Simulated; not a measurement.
# TlClO4, PBE: a self-consistent calculation at fixed positions

Program: an electronic-structure code (development build), plane waves with its own PAW datasets. The cell is strained, with displaced atoms. It was generated, and needn't be a real material.

## Input

Lengths are in Å, energies in eV and positions fractional. Keys for the starting density, mixing and convergence are left out.

```yaml
crystal:
  lattice:
    - [-0.105847, 3.741247, 3.867906]
    - [3.768922, -0.096274, 3.858333]
    - [3.671528, 3.63428, 0.00112]
  atoms:
    - { symbol: Tl, position: [0.518307, 0.501074, 0.4883] }
    - { symbol: Cl, position: [0.004951, 0.021457, 0.972352] }
    - { symbol: O, position: [0.123206, 0.143466, 0.09143] }
    - { symbol: O, position: [0.619026, 0.131969, 0.142297] }
    - { symbol: O, position: [0.136607, 0.126581, 0.612817] }
    - { symbol: O, position: [0.072064, 0.673296, 0.129087] }
kpoints:
  mp_grid: { grid: [4, 4, 4], shift: [0.5, 0.0, 0.5] }
magnetization:
  spin_polarized: false
scf:
  occupations: { method: fermi_dirac, width: 0.0537 }
  lower_state_search: "off"
hamiltonian:
  pseudopotentials: { kind: paw }
  xc: pbe
basis:
  ecutwfc: 420
```

## Result

- Free energy: -14783.3760 eV per cell, -2463.8960 eV per atom (its zero depends on the PAW datasets)
- Energy extrapolated to zero smearing: -14783.3760 eV per cell
- Valence electrons: 44
- k-points at the start of the run: 32
- Spin: not polarised

Electrons near each atom are the smooth valence density's integral over a sphere (radii in Å: Tl 1.40, Cl 1.28, O 0.95). The spheres may overlap, only waves up to 11 Å⁻¹ are summed, and the values aren't ionic charges.

| Atom | Electrons |
|---|---|
| Tl 1 | 11.08 |
| Cl 2 | 8.55 |
| O 3 | 5.72 |
| O 4 | 5.51 |
| O 5 | 5.70 |
| O 6 | 5.69 |

Long-wave Fourier components of the smooth valence density, as its integral over the cell times exp(-iG·r), in electrons:

| h k l | d, Å | Re | Im |
|---|---|---|---|
| 1 0 0 | 4.462 | 3.28 | -5.40 |
| 0 1 0 | 4.448 | 3.22 | -7.65 |
| 1 1 1 | 4.295 | 3.46 | 7.01 |
| 0 0 1 | 4.293 | 2.55 | -7.21 |
| 1 1 0 | 3.862 | 11.6 | -1.59 |
| 0 1 1 | 3.769 | 13.4 | 0.43 |
| 1 0 1 | 3.732 | 15.3 | 0.54 |
| 1 -1 0 | 2.727 | 9.50 | -2.90 |
| 1 0 -1 | 2.700 | 8.11 | -1.07 |
| 1 2 1 | 2.695 | 8.60 | -0.12 |
| 2 1 1 | 2.688 | 8.26 | -0.20 |
| 0 1 -1 | 2.680 | 8.27 | -0.85 |
| 1 1 2 | 2.583 | 8.12 | -1.86 |
| 2 1 0 | 2.332 | -9.65 | -3.07 |

This state isn't known to be the ground state.
